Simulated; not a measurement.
# Ni4Tm3Ge4, PBE: a self-consistent calculation at fixed positions

Program: an electronic-structure code (development build), plane waves with its own PAW datasets. The cell is a known structure type with other elements put in, then strained and with its atoms displaced. It was generated, and needn't be a real material.

## Input

Lengths are in Å, energies in eV and positions fractional. Keys for the starting density, mixing and convergence are left out.

```yaml
crystal:
  lattice:
    - [0.034296, -0.016974, 3.996978]
    - [-0.062926, -6.344768, 0.027079]
    - [6.645038, 3.246379, -1.955071]
  atoms:
    - { symbol: Ni, position: [0.327983, 0.141637, 0.666194] }
    - { symbol: Ni, position: [0.671277, 0.854998, 0.333158] }
    - { symbol: Ni, position: [0.332638, 0.516404, 0.664357] }
    - { symbol: Ni, position: [0.700424, 0.47949, 0.352747] }
    - { symbol: Tm, position: [0.137968, 0.121879, 0.260841] }
    - { symbol: Tm, position: [0.855152, 0.873137, 0.753826] }
    - { symbol: Ge, position: [0.50825, 0.799196, 0.993213] }
    - { symbol: Ge, position: [0.481604, 0.191084, 0.993114] }
    - { symbol: Ge, position: [0.229032, 0.717214, 0.43674] }
    - { symbol: Ge, position: [0.780126, 0.284822, 0.572702] }
    - { symbol: Tm, position: [0.002047, 0.49852, 0.995537] }
kpoints:
  mp_grid: { grid: [5, 3, 3], shift: [0.0, 0.0, 0.0] }
magnetization:
  spin_polarized: false
scf:
  occupations: { method: fermi_dirac }
  lower_state_search: "off"
hamiltonian:
  pseudopotentials: { kind: paw }
  xc: pbe
basis:
  ecutwfc: 420
```

## Result

- Free energy: -79278.8318 eV per cell, -7207.1665 eV per atom (its zero depends on the PAW datasets)
- Energy extrapolated to zero smearing: -79278.2478 eV per cell
- Valence electrons: 197
- k-points at the start of the run: 23
- Spin: not polarised

Electrons near each atom are the smooth valence density's integral over a sphere (radii in Å: Ni 1.38, Tm 1.40, Ge 1.40). The spheres may overlap, only waves up to 11 Å⁻¹ are summed, and the values aren't ionic charges.

| Atom | Electrons |
|---|---|
| Ni 1 | 17.98 |
| Ni 2 | 17.90 |
| Ni 3 | 17.99 |
| Ni 4 | 17.85 |
| Tm 5 | 21.01 |
| Tm 6 | 21.05 |
| Ge 7 | 13.40 |
| Ge 8 | 13.34 |
| Ge 9 | 13.27 |
| Ge 10 | 13.33 |
| Tm 11 | 21.09 |

Long-wave Fourier components of the smooth valence density, as its integral over the cell times exp(-iG·r), in electrons:

| h k l | d, Å | Re | Im |
|---|---|---|---|
| 0 0 1 | 6.629 | -13.4 | 3.41 |
| 0 1 -1 | 5.767 | -0.65 | 3.04 |
| 0 1 0 | 5.678 | -0.72 | 0.35 |
| 1 0 0 | 3.845 | -4.36 | 0.70 |
| 1 0 -1 | 3.808 | -3.06 | 2.15 |
| 0 1 -2 | 3.660 | -4.41 | -0.66 |
| 0 1 1 | 3.593 | 1.80 | -0.23 |
| 1 1 -1 | 3.395 | 9.69 | 2.93 |
| 1 -1 0 | 3.368 | 10.6 | -0.04 |
| 0 0 2 | 3.314 | -7.64 | 6.09 |
| 0 2 -1 | 3.172 | 12.3 | 0.40 |
| 1 -1 1 | 3.034 | -16.3 | 3.28 |
| 1 1 0 | 3.027 | -22.0 | -2.83 |
| 1 1 -2 | 3.017 | -14.2 | 1.50 |

This state isn't known to be the ground state.
